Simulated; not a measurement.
# RuHg2Mn, a composed functional: a self-consistent calculation at fixed positions

Program: an electronic-structure code (development build), plane waves with its own PAW datasets. The cell is a known structure type with other elements put in, at an estimated volume. It was generated, and needn't be a real material.

## Input

Lengths are in Å, energies in eV and positions fractional. Keys for the starting density, mixing and convergence are left out.

```yaml
crystal:
  lattice:
    - [4.071623, 0.0, 0.0]
    - [0.0, 4.071623, 0.0]
    - [0.0, 0.0, 3.983323]
  atoms:
    - { symbol: Ru, position: [0.0, 0.0, 0.0], spin: 2.0 }
    - { symbol: Hg, position: [0.0, 0.5, 0.5] }
    - { symbol: Hg, position: [0.5, 0.0, 0.5] }
    - { symbol: Mn, position: [0.5, 0.5, 0.0], spin: -4.5 }
kpoints:
  mp_grid: { grid: [3, 3, 3], shift: [0, 0, 0] }
magnetization:
  spin_polarized: true
scf:
  occupations: { method: fermi_dirac }
hamiltonian:
  pseudopotentials: { kind: paw }
  xc:
    exchange: pbe
    correlation: pbe
    exx: [{ coeff: 0.254, omega: 0.615 }, { coeff: 0.112 }]
basis:
  ecutwfc: 420
```

## Result

The hybrid ran on the mesh above. Its free energy and density were then corrected to a 5×5×5 mesh, by adding the change that a PBE run showed between the two meshes.

- Free energy: -37408.4038 eV per cell, -9352.1009 eV per atom (its zero depends on the PAW datasets)
- Valence electrons: 71
- k-points at the start of the run: 6
- Spin: collinear
- Total spin moment of the cell: about -4.7 μB

Electrons near each atom are the smooth valence density's integral over a sphere (radii in Å: Ru 1.40, Hg 1.40, Mn 1.40). The spheres may overlap, only waves up to 11 Å⁻¹ are summed, and the values aren't ionic charges. The spin moments are the program's own, from other spheres that don't overlap.

| Atom | Electrons | Spin moment, μB |
|---|---|---|
| Ru 1 | 15.10 | -0.08 |
| Hg 2 | 18.85 | 0.00 |
| Hg 3 | 18.85 | 0.00 |
| Mn 4 | 14.10 | -4.35 |

Long-wave Fourier components of the smooth valence density, as its integral over the cell times exp(-iG·r), in electrons:

| h k l | d, Å | Re | Im |
|---|---|---|---|
| 0 1 0 | 4.072 | 0.15 | 0.00 |
| 1 0 0 | 4.072 | 0.15 | 0.00 |
| 0 0 1 | 3.983 | -6.30 | 0.00 |
| 1 1 0 | 2.879 | -4.80 | 0.00 |
| 1 -1 0 | 2.879 | -4.80 | 0.00 |
| 0 1 1 | 2.847 | -0.81 | 0.00 |
| 0 1 -1 | 2.847 | -0.81 | 0.00 |
| 1 0 1 | 2.847 | -0.81 | 0.00 |
| 1 0 -1 | 2.847 | -0.81 | 0.00 |
| 1 1 1 | 2.333 | 35.2 | 0.00 |
| 1 1 -1 | 2.333 | 35.2 | 0.00 |
| 1 -1 1 | 2.333 | 35.2 | 0.00 |
| 1 -1 -1 | 2.333 | 35.2 | 0.00 |
| 0 2 0 | 2.036 | 29.5 | 0.00 |

This state isn't known to be the ground state.
